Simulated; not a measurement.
# CaF6Ti, r2SCAN: a self-consistent calculation at fixed positions

Program: an electronic-structure code (development build), plane waves with its own PAW datasets. The cell matches entry 1533036 of the Crystallography Open Database, at 1.035 times its volume per atom.

## Input

Lengths are in Å, energies in eV and positions fractional. Keys for the starting density, mixing and convergence are left out.

```yaml
crystal:
  lattice:
    - [2.918552, 1.685022, 4.765973]
    - [-2.918552, 1.685022, 4.765973]
    - [-2.918552, -5.055077, 0.0]
  atoms:
    - { symbol: Ca, position: [0.0, 0.5, 0.5] }
    - { symbol: F, position: [0.468, 0.724, 0.234] }
    - { symbol: F, position: [0.958, 0.234, 0.724] }
    - { symbol: F, position: [0.958, 0.234, 0.234] }
    - { symbol: F, position: [0.532, 0.276, 0.766] }
    - { symbol: F, position: [0.042, 0.766, 0.766] }
    - { symbol: F, position: [0.042, 0.766, 0.276] }
    - { symbol: Ti, position: [0.0, 0.0, 0.0] }
kpoints:
  mp_grid: { grid: [4, 4, 4], shift: [0.0, 0.0, 0.0] }
magnetization:
  spin_polarized: false
scf:
  occupations: { method: fermi_dirac, width: 0.0324 }
  lower_state_search: "off"
hamiltonian:
  pseudopotentials: { kind: paw }
  xc: r2scan
basis:
  ecutwfc: 500
```

## Result

- Free energy: -9197.3654 eV per cell, -1149.6707 eV per atom (its zero depends on the PAW datasets)
- Energy extrapolated to zero smearing: -9197.3654 eV per cell
- Valence electrons: 64
- k-points at the start of the run: 13
- Spin: not polarised

Electrons near each atom are the smooth valence density's integral over a sphere (radii in Å: Ca 1.40, F 0.96, Ti 1.40). The spheres may overlap, only waves up to 11 Å⁻¹ are summed, and the values aren't ionic charges.

| Atom | Electrons |
|---|---|
| Ca 1 | 8.63 |
| F 2 | 6.74 |
| F 3 | 6.74 |
| F 4 | 6.74 |
| F 5 | 6.74 |
| F 6 | 6.74 |
| F 7 | 6.74 |
| Ti 8 | 11.50 |

Long-wave Fourier components of the smooth valence density, as the integral over the cell of the density times exp(-iG·r), in electrons:

| h k l | d, Å | Re | Im |
|---|---|---|---|
| 0 0 1 | 4.766 | 2.10 | 0.00 |
| 0 1 0 | 4.766 | 2.10 | 0.00 |
| 1 0 -1 | 4.766 | 2.10 | 0.00 |
| 1 1 0 | 4.766 | 15.6 | 0.00 |
| 0 1 1 | 4.128 | 27.2 | 0.00 |
| 1 0 0 | 4.128 | 27.2 | 0.00 |
| 1 1 -1 | 4.128 | 27.2 | 0.00 |
| 0 1 -1 | 2.919 | 1.48 | 0.00 |
| 1 0 -2 | 2.919 | 1.48 | 0.00 |
| 1 -1 -1 | 2.919 | 1.48 | 0.00 |
| 1 1 1 | 2.919 | 2.35 | 0.00 |
| 1 2 0 | 2.919 | 2.35 | 0.00 |
| 2 1 -1 | 2.919 | 2.35 | 0.00 |
| 1 1 -2 | 2.489 | -2.34 | 0.00 |

This state isn't known to be the ground state.
